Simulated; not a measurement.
# Bi4Au4, PBE: a self-consistent calculation at fixed positions

Program: an electronic-structure code (development build), plane waves with its own PAW datasets. The cell is a known structure type with other elements put in, at an estimated volume. It was generated, and needn't be a real material.

## Input

Lengths are in Å, energies in eV and positions fractional. Keys for the starting density, mixing and convergence are left out.

```yaml
crystal:
  lattice:
    - [5.368204, 0.0, 0.0]
    - [0.0, 4.376912, 0.0]
    - [0.0, 0.0, 8.138245]
  atoms:
    - { symbol: Bi, position: [0.25, 0.5, 0.18132] }
    - { symbol: Bi, position: [0.75, 0.5, 0.81868] }
    - { symbol: Au, position: [0.25, 0.0, 0.41838] }
    - { symbol: Au, position: [0.75, 0.0, 0.58162] }
    - { symbol: Bi, position: [0.25, 0.0, 0.75927] }
    - { symbol: Bi, position: [0.75, 0.0, 0.24073] }
    - { symbol: Au, position: [0.0, 0.5, 0.5] }
    - { symbol: Au, position: [0.5, 0.5, 0.5] }
kpoints:
  mp_grid: { grid: [4, 4, 3], shift: [0.0, 0.5, 0.0] }
magnetization:
  spin_polarized: false
scf:
  occupations: { method: fermi_dirac }
  lower_state_search: "off"
hamiltonian:
  pseudopotentials: { kind: paw }
  xc: pbe
basis:
  ecutwfc: 420
```

## Result

- Free energy: -102181.5444 eV per cell, -12772.6931 eV per atom (its zero depends on the PAW datasets)
- Energy extrapolated to zero smearing: -102181.4945 eV per cell
- Valence electrons: 136
- k-points at the start of the run: 12
- Spin: not polarised

Electrons near each atom are the smooth valence density's integral over a sphere (radii in Å: Bi 1.40, Au 1.40). The spheres may overlap, only waves up to 11 Å⁻¹ are summed, and the values aren't ionic charges.

| Atom | Electrons |
|---|---|
| Bi 1 | 12.81 |
| Bi 2 | 12.81 |
| Au 3 | 18.17 |
| Au 4 | 18.17 |
| Bi 5 | 12.77 |
| Bi 6 | 12.77 |
| Au 7 | 18.18 |
| Au 8 | 18.18 |

Long-wave Fourier components of the smooth valence density, as its integral over the cell times exp(-iG·r), in electrons:

| h k l | d, Å | Re | Im |
|---|---|---|---|
| 0 0 1 | 8.138 | -53.2 | 0.00 |
| 1 0 1 | 4.481 | -12.9 | 0.00 |
| 1 0 -1 | 4.481 | 12.9 | 0.00 |
| 0 1 0 | 4.377 | -0.06 | 0.00 |
| 0 0 2 | 4.069 | 10.1 | 0.00 |
| 0 1 1 | 3.855 | -3.51 | 0.00 |
| 0 1 -1 | 3.855 | -3.51 | 0.00 |
| 1 0 2 | 3.243 | 10.3 | 0.00 |
| 1 0 -2 | 3.243 | -10.3 | 0.00 |
| 1 1 1 | 3.131 | 19.4 | 0.00 |
| 1 1 -1 | 3.131 | -19.4 | 0.00 |
| 1 -1 1 | 3.131 | 19.4 | 0.00 |
| 1 -1 -1 | 3.131 | -19.4 | 0.00 |
| 0 1 2 | 2.980 | -16.5 | 0.00 |

This state isn't known to be the ground state.
